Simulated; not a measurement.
# N2Br2H8, a composed functional: a self-consistent calculation at fixed positions

Program: an electronic-structure code (development build), plane waves with its own PAW datasets. The cell is a known structure type with other elements put in, at an estimated volume, with no exact symmetry. It was generated, and needn't be a real material.

## Input

Lengths are in Å, energies in eV and positions fractional. Keys for the starting density, mixing and convergence are left out.

```yaml
crystal:
  lattice:
    - [5.99275517, 6.296e-05, 0.0001249]
    - [6.296e-05, 5.9931309, -0.00064076]
    - [8.936e-05, -0.00045493, 4.25515621]
  atoms:
    - { symbol: "N", position: [0.993962, 0.983928, 0.999556] }
    - { symbol: "N", position: [0.500919, 0.499627, 0.965323] }
    - { symbol: Br, position: [0.017129, 0.504814, 0.478035] }
    - { symbol: Br, position: [0.503113, 0.008159, 0.535495] }
    - { symbol: H, position: [0.000523, 0.152252, 0.177295] }
    - { symbol: H, position: [0.340904, 0.513317, 0.118972] }
    - { symbol: H, position: [0.019924, 0.84401, 0.174555] }
    - { symbol: H, position: [0.656976, 0.503888, 0.149663] }
    - { symbol: H, position: [0.493221, 0.360953, 0.853107] }
    - { symbol: H, position: [0.847934, 0.992373, 0.877018] }
    - { symbol: H, position: [0.48917, 0.629301, 0.890473] }
    - { symbol: H, position: [0.154708, 0.992259, 0.842884] }
kpoints:
  mp_grid: { grid: [3, 3, 4], shift: [0.0, 0.0, 0.0] }
magnetization:
  spin_polarized: false
scf:
  occupations: { method: cold, width: 0.0239 }
  lower_state_search: "off"
hamiltonian:
  pseudopotentials: { kind: paw }
  xc:
    exchange: { pbe: { weight: 1.0, kappa: 0.691, mu: 0.1453 } }
    correlation: lyp
basis:
  ecutwfc: 420
```

## Result

- Free energy: -6368.7642 eV per cell, -530.7303 eV per atom (its zero depends on the PAW datasets)
- Energy extrapolated to zero smearing: -6368.7642 eV per cell
- Valence electrons: 32
- k-points at the start of the run: 19
- Spin: not polarised

Electrons near each atom are the smooth valence density's integral over a sphere (radii in Å: N 1.02, Br 1.40, H 0.66). The spheres may overlap, only waves up to 11 Å⁻¹ are summed, and the values aren't ionic charges.

| Atom | Electrons |
|---|---|
| N 1 | 5.26 |
| N 2 | 5.62 |
| Br 3 | 6.02 |
| Br 4 | 6.05 |
| H 5 | 0.60 |
| H 6 | 0.71 |
| H 7 | 0.75 |
| H 8 | 0.63 |
| H 9 | 1.04 |
| H 10 | 0.93 |
| H 11 | 1.35 |
| H 12 | 0.69 |

Long-wave Fourier components of the smooth valence density, as its integral over the cell times exp(-iG·r), in electrons:

| h k l | d, Å | Re | Im |
|---|---|---|---|
| 0 1 0 | 5.993 | -0.13 | 0.46 |
| 1 0 0 | 5.993 | -0.04 | -0.51 |
| 0 0 1 | 4.255 | 2.39 | 1.10 |
| 1 1 0 | 4.238 | 2.33 | 1.55 |
| 1 -1 0 | 4.238 | 2.14 | -0.10 |
| 0 1 -1 | 3.470 | -0.32 | -0.52 |
| 1 0 1 | 3.470 | -0.20 | -2.63 |
| 1 0 -1 | 3.469 | -0.23 | 3.43 |
| 0 1 1 | 3.469 | -0.06 | 1.71 |
| 1 -1 1 | 3.003 | 14.1 | 0.41 |
| 1 1 -1 | 3.003 | 14.1 | -0.51 |
| 1 1 1 | 3.002 | 13.8 | 0.44 |
| 1 -1 -1 | 3.002 | 13.8 | -0.75 |
| 0 2 0 | 2.997 | 14.1 | 0.19 |

This state isn't known to be the ground state.
